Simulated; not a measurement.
# O6Ga2In2, PBE +U: a self-consistent calculation at fixed positions

Program: an electronic-structure code (development build), plane waves with its own PAW datasets. The cell is strained, with displaced atoms. It was generated, and needn't be a real material. It carries a charge of +1 e.

## Input

Lengths are in Å, energies in eV and positions fractional. Keys for the starting density, mixing and convergence are left out.

```yaml
crystal:
  lattice:
    - [1.661903, 2.904445, -0.003143]
    - [-1.730801, 2.944223, -0.012602]
    - [0.034404, -0.033063, 12.340254]
  atoms:
    - { symbol: O, position: [0.344356, 0.337468, 0.090175] }
    - { symbol: O, position: [0.678794, 0.643569, 0.589418] }
    - { symbol: O, position: [0.322914, 0.346476, 0.416453] }
    - { symbol: O, position: [0.686326, 0.645486, 0.908853] }
    - { symbol: O, position: [0.012876, 0.006542, 0.251087] }
    - { symbol: O, position: [0.978454, 0.00456, 0.75056] }
    - { symbol: Ga, position: [0.329969, 0.327193, 0.249545] }
    - { symbol: Ga, position: [0.697113, 0.633588, 0.746864] }
    - { symbol: In, position: [0.976753, 0.003551, 0.004099] }
    - { symbol: In, position: [0.003212, 0.004217, 0.49157] }
kpoints:
  mp_grid: { grid: [6, 6, 2], shift: [0.5, 0.0, 0.0] }
magnetization:
  spin_polarized: false
scf:
  occupations: { method: fermi_dirac }
  lower_state_search: "off"
hamiltonian:
  pseudopotentials: { kind: paw }
  xc: pbe
  hubbard:
    projectors: all-electron-ortho-atomic
    sites: [{ species: Ga, l: d, u_eff: 4.43 }]
total_charge: 1
basis:
  ecutwfc: 420
```

## Result

- Free energy: -22175.8684 eV per cell, -2217.5868 eV per atom (its zero depends on the PAW datasets)
- Energy extrapolated to zero smearing: -22175.7502 eV per cell
- Valence electrons: 87
- k-points at the start of the run: 36
- Spin: not polarised

Electrons near each atom are the smooth valence density's integral over a sphere (radii in Å: O 0.95, Ga 1.40, In 1.40). The spheres may overlap, only waves up to 11 Å⁻¹ are summed, and the values aren't ionic charges.

| Atom | Electrons |
|---|---|
| O 1 | 5.64 |
| O 2 | 5.59 |
| O 3 | 5.65 |
| O 4 | 5.58 |
| O 5 | 5.67 |
| O 6 | 5.64 |
| Ga 7 | 12.62 |
| Ga 8 | 12.72 |
| In 9 | 11.41 |
| In 10 | 11.47 |

Eigenvalues of the Hubbard occupation matrices (for one spin):

- Ga 7 3d: 1.00 1.00 1.00 1.00 1.00
- Ga 8 3d: 1.00 1.00 1.00 1.00 1.00

Long-wave Fourier components of the smooth valence density, as the integral over the cell of the density times exp(-iG·r), in electrons:

| h k l | d, Å | Re | Im |
|---|---|---|---|
| 0 0 1 | 12.340 | -0.38 | -0.76 |
| 0 0 2 | 6.170 | -2.38 | 0.02 |
| 0 0 3 | 4.113 | -0.17 | -2.19 |
| 0 0 4 | 3.085 | 31.2 | 1.76 |
| 0 1 0 | 2.964 | 3.37 | -2.41 |
| 1 1 0 | 2.924 | 6.22 | 0.24 |
| 1 0 0 | 2.905 | 8.17 | 2.13 |
| 0 1 -1 | 2.887 | 22.4 | 2.63 |
| 0 1 1 | 2.877 | -21.6 | -2.91 |
| 1 1 -1 | 2.848 | -22.0 | 1.72 |
| 1 1 1 | 2.842 | 22.2 | 1.39 |
| 1 0 1 | 2.829 | -25.2 | 2.46 |
| 1 0 -1 | 2.826 | 24.6 | 0.29 |
| 0 1 -2 | 2.680 | 10.6 | 0.09 |

This state isn't known to be the ground state.
